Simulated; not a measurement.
# Sb4V2, PBE with spin-orbit coupling: a self-consistent calculation at fixed positions

Program: an electronic-structure code (development build), plane waves with its own PAW datasets. The cell matches entry 8100157 of the Crystallography Open Database, at 0.971 times its volume per atom.

## Input

Lengths are in Å, energies in eV and positions fractional. Keys for the starting density, mixing and convergence are left out.

```yaml
crystal:
  lattice:
    - [-3.245245, 3.245245, 2.791075]
    - [3.245245, -3.245245, 2.791075]
    - [3.245245, 3.245245, -2.791075]
  atoms:
    - { symbol: Sb, position: [0.65568, 0.15568, 0.81136] }
    - { symbol: Sb, position: [0.15568, 0.34432, 0.5] }
    - { symbol: Sb, position: [0.34432, 0.84432, 0.18864] }
    - { symbol: Sb, position: [0.84432, 0.65568, 0.5] }
    - { symbol: V, position: [0.25, 0.25, 0.0] }
    - { symbol: V, position: [0.75, 0.75, 0.0] }
kpoints:
  mp_grid: { grid: [4, 4, 4], shift: [0.5, 0.5, 0.5] }
magnetization:
  noncollinear: true
  spin_orbit: true
scf:
  occupations: { method: fermi_dirac }
hamiltonian:
  pseudopotentials: { kind: paw_fr }
  xc: pbe
basis:
  ecutwfc: 420
```

## Result

- Free energy: -31772.9548 eV per cell, -5295.4925 eV per atom (its zero depends on the PAW datasets)
- Energy extrapolated to zero smearing: -31772.8742 eV per cell
- Valence electrons: 86
- k-points at the start of the run: 64 (the crystal's symmetry wasn't imposed)
- Spin: spinor wavefunctions, with every site's spin moment under 0.01 μB

Electrons near each atom are the smooth valence density's integral over a sphere (radii in Å: Sb 1.40, V 1.40). The spheres may overlap, only waves up to 11 Å⁻¹ are summed, and the values aren't ionic charges.

| Atom | Electrons |
|---|---|
| Sb 1 | 13.22 |
| Sb 2 | 13.22 |
| Sb 3 | 13.22 |
| Sb 4 | 13.22 |
| V 5 | 12.26 |
| V 6 | 12.26 |

Long-wave Fourier components of the smooth valence density, as its integral over the cell times exp(-iG·r), in electrons:

| h k l | d, Å | Re | Im |
|---|---|---|---|
| 0 0 1 | 4.590 | 6.63 | 0.00 |
| 1 -1 0 | 4.590 | 6.63 | 0.00 |
| 1 -1 1 | 3.245 | 3.50 | 0.00 |
| 1 -1 -1 | 3.245 | 3.50 | 0.00 |
| 1 1 -1 | 2.791 | 17.5 | 0.00 |
| 0 1 1 | 2.575 | 23.8 | 0.00 |
| 0 1 -2 | 2.575 | -23.8 | 0.00 |
| 1 0 1 | 2.575 | -23.8 | 0.00 |
| 1 0 -2 | 2.575 | 23.8 | 0.00 |
| 2 -1 0 | 2.575 | 23.8 | 0.00 |
| 2 -1 -1 | 2.575 | -23.8 | 0.00 |
| 1 -2 0 | 2.575 | -23.8 | 0.00 |
| 1 -2 1 | 2.575 | 23.8 | 0.00 |
| 1 1 0 | 2.385 | -22.6 | 0.00 |

This state isn't known to be the ground state.
